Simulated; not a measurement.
# SmCl2, PBEsol +U with spin-orbit coupling: a self-consistent calculation at fixed positions

Program: an electronic-structure code (development build), plane waves with its own PAW datasets. The cell is a known structure type with other elements put in, at an estimated volume. It was generated, and needn't be a real material.

## Input

Lengths are in Å, energies in eV and positions fractional. Keys for the starting density, mixing and convergence are left out.

```yaml
crystal:
  lattice:
    - [0.0, 3.40239066, 3.40239066]
    - [3.40239066, 0.0, 3.40239066]
    - [3.40239066, 3.40239066, 0.0]
  atoms:
    - { symbol: Sm, position: [0.0, 0.0, 0.0] }
    - { symbol: Cl, position: [0.25, 0.25, 0.25] }
    - { symbol: Cl, position: [0.75, 0.75, 0.75] }
kpoints:
  mp_grid: { grid: [5, 5, 5], shift: [0.0, 0.0, 0.0] }
magnetization:
  noncollinear: true
  spin_orbit: true
scf:
  occupations: { method: fermi_dirac, width: 0.0195 }
hamiltonian:
  pseudopotentials: { kind: paw_fr }
  xc: pbesol
  hubbard:
    projectors: all-electron-ortho-atomic
    sites: [{ species: Sm, l: f, u: 4.79, j: 0.69 }]
basis:
  ecutwfc: 420
```

## Result

- Free energy: -10280.3199 eV per cell, -3426.7733 eV per atom (its zero depends on the PAW datasets)
- Energy extrapolated to zero smearing: -10280.3199 eV per cell
- Valence electrons: 30
- k-points at the start of the run: 10
- Spin: spinor wavefunctions, with every site's spin moment under 0.01 μB

Electrons near each atom are the smooth valence density's integral over a sphere (radii in Å: Sm 1.40, Cl 1.28). The spheres may overlap, only waves up to 11 Å⁻¹ are summed, and the values aren't ionic charges.

| Atom | Electrons |
|---|---|
| Sm 1 | 13.77 |
| Cl 2 | 6.26 |
| Cl 3 | 6.26 |

Eigenvalues of the Hubbard occupation matrices (spin and orbital together):

- Sm 1 4f: 0.00 0.00 0.00 0.00 0.00 0.00 0.01 0.01 1.00 1.00 1.00 1.00 1.00 1.00

Long-wave Fourier components of the smooth valence density, as the integral over the cell of the density times exp(-iG·r), in electrons:

| h k l | d, Å | Re | Im |
|---|---|---|---|
| 0 0 1 | 3.929 | 10.9 | 0.00 |
| 0 1 0 | 3.929 | 10.9 | 0.00 |
| 1 0 0 | 3.929 | 10.9 | 0.00 |
| 1 1 1 | 3.929 | 10.9 | 0.00 |
| 0 1 1 | 3.402 | 1.54 | 0.00 |
| 1 0 1 | 3.402 | 1.54 | 0.00 |
| 1 1 0 | 3.402 | 1.54 | 0.00 |
| 0 1 -1 | 2.406 | 11.7 | 0.00 |
| 1 0 -1 | 2.406 | 11.7 | 0.00 |
| 1 1 2 | 2.406 | 11.7 | 0.00 |
| 1 2 1 | 2.406 | 11.7 | 0.00 |
| 1 -1 0 | 2.406 | 11.7 | 0.00 |
| 2 1 1 | 2.406 | 11.7 | 0.00 |
| 1 1 -1 | 2.052 | 5.52 | 0.00 |

A later search on this cell and these settings reached a state 446 meV per atom lower, so the state above isn't the ground state. An open f shell has many self-consistent states, and a run often ends in a higher one.
